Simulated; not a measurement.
# Pt4Ag3IrSn4, RPBE: a self-consistent calculation at fixed positions

Program: an electronic-structure code (development build), plane waves with its own PAW datasets. The cell is a crystal's, with a point defect. It was generated, and needn't be a real material.

## Input

Lengths are in Å, energies in eV and positions fractional. Keys for the starting density, mixing and convergence are left out.

```yaml
crystal:
  lattice:
    - [7.05253, 0.034722, -0.346279]
    - [0.021406, 4.463057, -0.072682]
    - [-0.368734, -0.125536, 7.606659]
  atoms:
    - { symbol: Pt, position: [0.715445, 0.241072, 0.586863] }
    - { symbol: Pt, position: [0.777653, 0.722135, 0.108535] }
    - { symbol: Pt, position: [0.228848, 0.253938, 0.918465] }
    - { symbol: Pt, position: [0.301728, 0.71861, 0.406213] }
    - { symbol: Ag, position: [0.511145, 0.250114, 0.193155] }
    - { symbol: Ir, position: [0.004274, 0.76359, 0.707505] }
    - { symbol: Ag, position: [0.986239, 0.208358, 0.299684] }
    - { symbol: Ag, position: [0.493584, 0.721644, 0.786827] }
    - { symbol: Sn, position: [0.810727, 0.255363, 0.902972] }
    - { symbol: Sn, position: [0.690639, 0.719514, 0.440197] }
    - { symbol: Sn, position: [0.354427, 0.2683, 0.572455] }
    - { symbol: Sn, position: [0.202656, 0.736502, 0.078689] }
kpoints:
  mp_grid: { grid: [3, 4, 3], shift: [0.0, 0.5, 0.5] }
magnetization:
  spin_polarized: false
scf:
  occupations: { method: fermi_dirac }
  lower_state_search: "off"
hamiltonian:
  pseudopotentials: { kind: paw }
  xc: rpbe
basis:
  ecutwfc: 420
```

## Result

- Free energy: -109021.8794 eV per cell, -9085.1566 eV per atom (its zero depends on the PAW datasets)
- Energy extrapolated to zero smearing: -109021.7816 eV per cell
- Valence electrons: 202
- k-points at the start of the run: 18
- Spin: not polarised

Electrons near each atom are the smooth valence density's integral over a sphere (radii in Å: Pt 1.40, Ag 1.40, Ir 1.40, Sn 1.40). The spheres may overlap, only waves up to 11 Å⁻¹ are summed, and the values aren't ionic charges.

| Atom | Electrons |
|---|---|
| Pt 1 | 17.34 |
| Pt 2 | 16.97 |
| Pt 3 | 17.05 |
| Pt 4 | 17.16 |
| Ag 5 | 17.99 |
| Ir 6 | 15.58 |
| Ag 7 | 17.91 |
| Ag 8 | 18.00 |
| Sn 9 | 12.36 |
| Sn 10 | 12.54 |
| Sn 11 | 12.50 |
| Sn 12 | 12.43 |

Long-wave Fourier components of the smooth valence density, as its integral over the cell times exp(-iG·r), in electrons:

| h k l | d, Å | Re | Im |
|---|---|---|---|
| 0 0 1 | 7.577 | -1.53 | -1.97 |
| 1 0 0 | 7.027 | -9.69 | 3.35 |
| 1 0 -1 | 5.421 | 7.70 | -2.17 |
| 1 0 1 | 4.920 | 9.65 | -7.75 |
| 0 1 0 | 4.461 | -6.96 | -2.74 |
| 0 1 -1 | 3.899 | 5.48 | 0.36 |
| 0 1 1 | 3.791 | -7.24 | -2.84 |
| 0 0 2 | 3.788 | -4.13 | -1.89 |
| 1 1 0 | 3.779 | 12.6 | 0.35 |
| 1 -1 0 | 3.754 | 4.51 | 2.18 |
| 2 0 0 | 3.514 | -15.0 | 8.08 |
| 1 1 -1 | 3.494 | -14.0 | -1.70 |
| 1 0 -2 | 3.479 | -19.7 | -10.2 |
| 1 -1 -1 | 3.397 | 9.23 | -3.20 |

This state isn't known to be the ground state.
